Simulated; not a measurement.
# Ti4Ho2, r2SCAN: a self-consistent calculation at fixed positions

Program: an electronic-structure code (development build), plane waves with its own PAW datasets. The cell is a known structure type with other elements put in, at an estimated volume. It was generated, and needn't be a real material.

## Input

Lengths are in Å, energies in eV and positions fractional. Keys for the starting density, mixing and convergence are left out.

```yaml
crystal:
  lattice:
    - [-2.21511877, 3.55314394, 3.74856949]
    - [4.43023856, 0.0, 0.0]
    - [2.21511877, 3.55314394, -3.74856949]
  atoms:
    - { symbol: Ti, position: [0.2165, 0.1659, 0.8847] }
    - { symbol: Ti, position: [0.6153, 0.1659, 0.2835] }
    - { symbol: Ti, position: [0.7835, 0.8341, 0.1153] }
    - { symbol: Ti, position: [0.3847, 0.8341, 0.7165] }
    - { symbol: Ho, position: [0.7883, 0.5383, 0.7117] }
    - { symbol: Ho, position: [0.2117, 0.4617, 0.2883] }
kpoints:
  mp_grid: { grid: [4, 5, 4], shift: [0.0, 0.0, 0.0] }
magnetization:
  spin_polarized: false
scf:
  occupations: { method: methfessel_paxton, width: 0.0128 }
hamiltonian:
  pseudopotentials: { kind: paw }
  xc: r2scan
basis:
  ecutwfc: 500
```

## Result

- Free energy: -32669.9024 eV per cell, -5444.9837 eV per atom (its zero depends on the PAW datasets)
- Energy extrapolated to zero smearing: -32669.9024 eV per cell
- Valence electrons: 90
- k-points at the start of the run: 42 (the crystal's symmetry wasn't imposed)
- Spin: not polarised

Electrons near each atom are the smooth valence density's integral over a sphere (radii in Å: Ti 1.40, Ho 1.40). The spheres may overlap, only waves up to 11 Å⁻¹ are summed, and the values aren't ionic charges.

| Atom | Electrons |
|---|---|
| Ti 1 | 11.07 |
| Ti 2 | 11.07 |
| Ti 3 | 11.07 |
| Ti 4 | 11.07 |
| Ho 5 | 19.05 |
| Ho 6 | 19.05 |

Long-wave Fourier components of the smooth valence density, as its integral over the cell times exp(-iG·r), in electrons:

| h k l | d, Å | Re | Im |
|---|---|---|---|
| 0 0 1 | 5.157 | 2.32 | 0.00 |
| 1 0 0 | 5.157 | -2.32 | 0.00 |
| 0 1 0 | 3.814 | -13.1 | 0.00 |
| 1 -1 -1 | 3.814 | -13.0 | 0.00 |
| 1 0 -1 | 3.749 | 10.7 | 0.00 |
| 1 0 1 | 3.553 | -3.49 | 0.00 |
| 0 1 -1 | 2.655 | 18.5 | 0.00 |
| 1 1 0 | 2.655 | -18.5 | 0.00 |
| 1 -1 -2 | 2.655 | 18.5 | 0.00 |
| 2 -1 -1 | 2.655 | -18.5 | 0.00 |
| 1 1 1 | 2.600 | 33.9 | 0.00 |
| 1 -1 1 | 2.600 | 33.9 | 0.00 |
| 0 1 2 | 2.600 | 33.8 | 0.00 |
| 2 -1 0 | 2.600 | 33.9 | 0.00 |

This state isn't known to be the ground state.
